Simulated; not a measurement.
# S6Tl4Sn2, PBE: a self-consistent calculation at fixed positions

Program: an electronic-structure code (development build), plane waves with its own PAW datasets. The cell is strained, with displaced atoms. It was generated, and needn't be a real material.

## Input

Lengths are in Å, energies in eV and positions fractional. Keys for the starting density, mixing and convergence are left out.

```yaml
crystal:
  lattice:
    - [-0.027154, 3.748714, 0.039688]
    - [11.536073, -1.955936, 0.003487]
    - [0.505298, -0.079901, -7.3705]
  atoms:
    - { symbol: S, position: [0.960589, 0.188573, 0.97044] }
    - { symbol: S, position: [0.949007, 0.834626, 0.033477] }
    - { symbol: Tl, position: [0.465463, 0.017335, 0.726558] }
    - { symbol: Tl, position: [0.441229, 0.007797, 0.249649] }
    - { symbol: Tl, position: [0.328084, 0.673729, 0.761783] }
    - { symbol: Tl, position: [0.708377, 0.343201, 0.217623] }
    - { symbol: Sn, position: [0.116949, 0.304894, 0.724594] }
    - { symbol: Sn, position: [0.845557, 0.692925, 0.254907] }
    - { symbol: S, position: [0.094893, 0.193971, 0.51296] }
    - { symbol: S, position: [0.836365, 0.805899, 0.522505] }
    - { symbol: S, position: [0.69281, 0.412576, 0.727669] }
    - { symbol: S, position: [0.239268, 0.57115, 0.303913] }
kpoints:
  mp_grid: { grid: [5, 2, 3], shift: [0.5, 0.0, 0.0] }
magnetization:
  spin_polarized: false
scf:
  occupations: { method: fermi_dirac, width: 0.0546 }
  lower_state_search: "off"
hamiltonian:
  pseudopotentials: { kind: paw }
  xc: pbe
basis:
  ecutwfc: 420
```

## Result

- Free energy: -63239.1142 eV per cell, -5269.9262 eV per atom (its zero depends on the PAW datasets)
- Energy extrapolated to zero smearing: -63239.1142 eV per cell
- Valence electrons: 116
- k-points at the start of the run: 16
- Spin: not polarised

Electrons near each atom are the smooth valence density's integral over a sphere (radii in Å: S 1.32, Tl 1.40, Sn 1.40). The spheres may overlap, only waves up to 11 Å⁻¹ are summed, and the values aren't ionic charges.

| Atom | Electrons |
|---|---|
| S 1 | 5.43 |
| S 2 | 5.36 |
| Tl 3 | 11.16 |
| Tl 4 | 11.13 |
| Tl 5 | 11.18 |
| Tl 6 | 11.16 |
| Sn 7 | 13.07 |
| Sn 8 | 12.59 |
| S 9 | 5.57 |
| S 10 | 5.27 |
| S 11 | 5.61 |
| S 12 | 5.46 |

Long-wave Fourier components of the smooth valence density, as its integral over the cell times exp(-iG·r), in electrons:

| h k l | d, Å | Re | Im |
|---|---|---|---|
| 0 1 0 | 11.496 | 1.90 | -2.21 |
| 0 0 1 | 7.370 | -3.49 | 1.30 |
| 0 1 1 | 6.400 | 11.0 | 0.92 |
| 0 1 -1 | 6.026 | -9.66 | -1.30 |
| 0 2 0 | 5.748 | -15.3 | -1.09 |
| 0 2 1 | 4.686 | -2.34 | -1.76 |
| 0 2 -1 | 4.394 | 0.91 | 5.44 |
| 0 3 0 | 3.832 | 36.0 | -4.82 |
| 1 -1 0 | 3.707 | -9.76 | -2.29 |
| 1 0 0 | 3.692 | 0.85 | 0.18 |
| 0 0 2 | 3.685 | -42.9 | -7.36 |
| 0 1 2 | 3.579 | 2.53 | -2.12 |
| 0 3 1 | 3.496 | -2.54 | 0.17 |
| 0 1 -2 | 3.444 | 13.9 | 2.31 |

This state isn't known to be the ground state.
